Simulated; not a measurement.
# I6P2H2, PBE with spin-orbit coupling: a self-consistent calculation at fixed positions

Program: an electronic-structure code (development build), plane waves with its own PAW datasets. The cell is a known structure type with other elements put in, then strained and with its atoms displaced. It was generated, and needn't be a real material.

## Input

Lengths are in Å, energies in eV and positions fractional. Keys for the starting density, mixing and convergence are left out.

```yaml
crystal:
  lattice:
    - [3.552239, 6.162353, -0.063479]
    - [-3.508716, 6.137225, -0.060783]
    - [-0.002972, -0.079095, 7.819476]
  atoms:
    - { symbol: I, position: [0.344725, 0.699985, 0.001216] }
    - { symbol: I, position: [0.325835, 0.039412, 0.500819] }
    - { symbol: I, position: [0.943621, 0.359445, 0.005589] }
    - { symbol: I, position: [0.636214, 0.320891, 0.495963] }
    - { symbol: I, position: [0.687755, 0.953539, 0.001548] }
    - { symbol: I, position: [0.051325, 0.630047, 0.504333] }
    - { symbol: P, position: [0.671952, 0.662946, 0.092004] }
    - { symbol: P, position: [0.328347, 0.334306, 0.581726] }
    - { symbol: H, position: [0.66026, 0.660719, 0.233992] }
    - { symbol: H, position: [0.323137, 0.351432, 0.740227] }
kpoints:
  mp_grid: { grid: [3, 3, 3], shift: [0.5, 0.5, 0.5] }
magnetization:
  noncollinear: true
  spin_orbit: true
scf:
  occupations: { method: fermi_dirac }
hamiltonian:
  pseudopotentials: { kind: paw_fr }
  xc: pbe
basis:
  ecutwfc: 420
```

## Result

- Free energy: -46631.0751 eV per cell, -4663.1075 eV per atom (its zero depends on the PAW datasets)
- Energy extrapolated to zero smearing: -46630.9626 eV per cell
- Valence electrons: 114
- k-points at the start of the run: 14
- Spin: spinor wavefunctions, with every site's spin moment under 0.01 μB

Electrons near each atom are the smooth valence density's integral over a sphere (radii in Å: I 1.40, P 1.39, H 0.66). The spheres may overlap, only waves up to 11 Å⁻¹ are summed, and the values aren't ionic charges.

| Atom | Electrons |
|---|---|
| I 1 | 15.21 |
| I 2 | 15.29 |
| I 3 | 15.31 |
| I 4 | 15.24 |
| I 5 | 15.24 |
| I 6 | 15.35 |
| P 7 | 5.88 |
| P 8 | 5.97 |
| H 9 | 1.03 |
| H 10 | 0.90 |

Long-wave Fourier components of the smooth valence density, as its integral over the cell times exp(-iG·r), in electrons:

| h k l | d, Å | Re | Im |
|---|---|---|---|
| 0 0 1 | 7.818 | -0.06 | -0.94 |
| 1 1 0 | 6.149 | -6.30 | -0.33 |
| 1 0 0 | 6.142 | -7.03 | -0.14 |
| 0 1 0 | 6.105 | -6.84 | 0.72 |
| 1 1 -1 | 4.881 | 6.57 | -16.4 |
| 1 0 -1 | 4.855 | -2.78 | 16.8 |
| 0 1 -1 | 4.834 | -1.17 | 16.8 |
| 1 0 1 | 4.805 | 7.14 | 17.4 |
| 0 1 1 | 4.790 | 5.49 | 17.2 |
| 1 1 1 | 4.786 | -3.12 | -17.0 |
| 0 0 2 | 3.909 | 74.1 | -6.56 |
| 2 1 0 | 3.556 | -23.0 | -0.34 |
| 1 2 0 | 3.534 | -25.6 | -0.66 |
| 1 -1 0 | 3.530 | -29.3 | -0.79 |

This state isn't known to be the ground state.
